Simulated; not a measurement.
# ZnCl2, r2SCAN: a self-consistent calculation at fixed positions

Program: an electronic-structure code (development build), plane waves with its own PAW datasets. The cell is strained, with displaced atoms. It was generated, and needn't be a real material.

## Input

Lengths are in Å, energies in eV and positions fractional. Keys for the starting density, mixing and convergence are left out.

```yaml
crystal:
  lattice:
    - [1.088723, -1.613017, -3.181859]
    - [-0.019422, 1.922567, -3.171289]
    - [5.191108, 1.604317, 3.214971]
  atoms:
    - { symbol: Zn, position: [0.970384, 0.980311, 0.973071] }
    - { symbol: Cl, position: [0.231656, 0.242939, 0.748257] }
    - { symbol: Cl, position: [0.743352, 0.765212, 0.250385] }
kpoints:
  mp_grid: { grid: [6, 6, 3], shift: [0.0, 0.5, 0.5] }
magnetization:
  spin_polarized: false
scf:
  occupations: { method: fermi_dirac, width: 0.0446 }
  lower_state_search: "off"
hamiltonian:
  pseudopotentials: { kind: paw }
  xc: r2scan
basis:
  ecutwfc: 500
```

## Result

- Free energy: -5496.3692 eV per cell, -1832.1231 eV per atom (its zero depends on the PAW datasets)
- Energy extrapolated to zero smearing: -5496.3692 eV per cell
- Valence electrons: 26
- k-points at the start of the run: 54
- Spin: not polarised

Electrons near each atom are the smooth valence density's integral over a sphere (radii in Å: Zn 1.40, Cl 1.28). The spheres may overlap, only waves up to 11 Å⁻¹ are summed, and the values aren't ionic charges.

| Atom | Electrons |
|---|---|
| Zn 1 | 10.84 |
| Cl 2 | 6.21 |
| Cl 3 | 6.15 |

Long-wave Fourier components of the smooth valence density, as the integral over the cell of the density times exp(-iG·r), in electrons:

| h k l | d, Å | Re | Im |
|---|---|---|---|
| 0 0 1 | 5.907 | 10.3 | 1.70 |
| 1 1 -1 | 3.180 | 7.72 | 1.16 |
| 1 0 0 | 3.168 | 8.67 | 1.61 |
| 0 1 0 | 3.147 | 8.97 | 1.05 |
| 1 0 -1 | 3.031 | 1.32 | -0.39 |
| 0 1 -1 | 3.023 | 1.33 | -0.17 |
| 1 1 0 | 3.017 | 0.96 | 2.21 |
| 0 0 2 | 2.953 | 1.02 | 2.72 |
| 1 1 -2 | 2.624 | 13.3 | 0.01 |
| 1 0 1 | 2.602 | 12.7 | 3.16 |
| 0 1 1 | 2.583 | 12.8 | 2.13 |
| 0 1 -2 | 2.389 | 6.81 | -1.55 |
| 1 0 -2 | 2.387 | 7.04 | -1.13 |
| 1 1 1 | 2.369 | 6.88 | 3.40 |

This state isn't known to be the ground state.
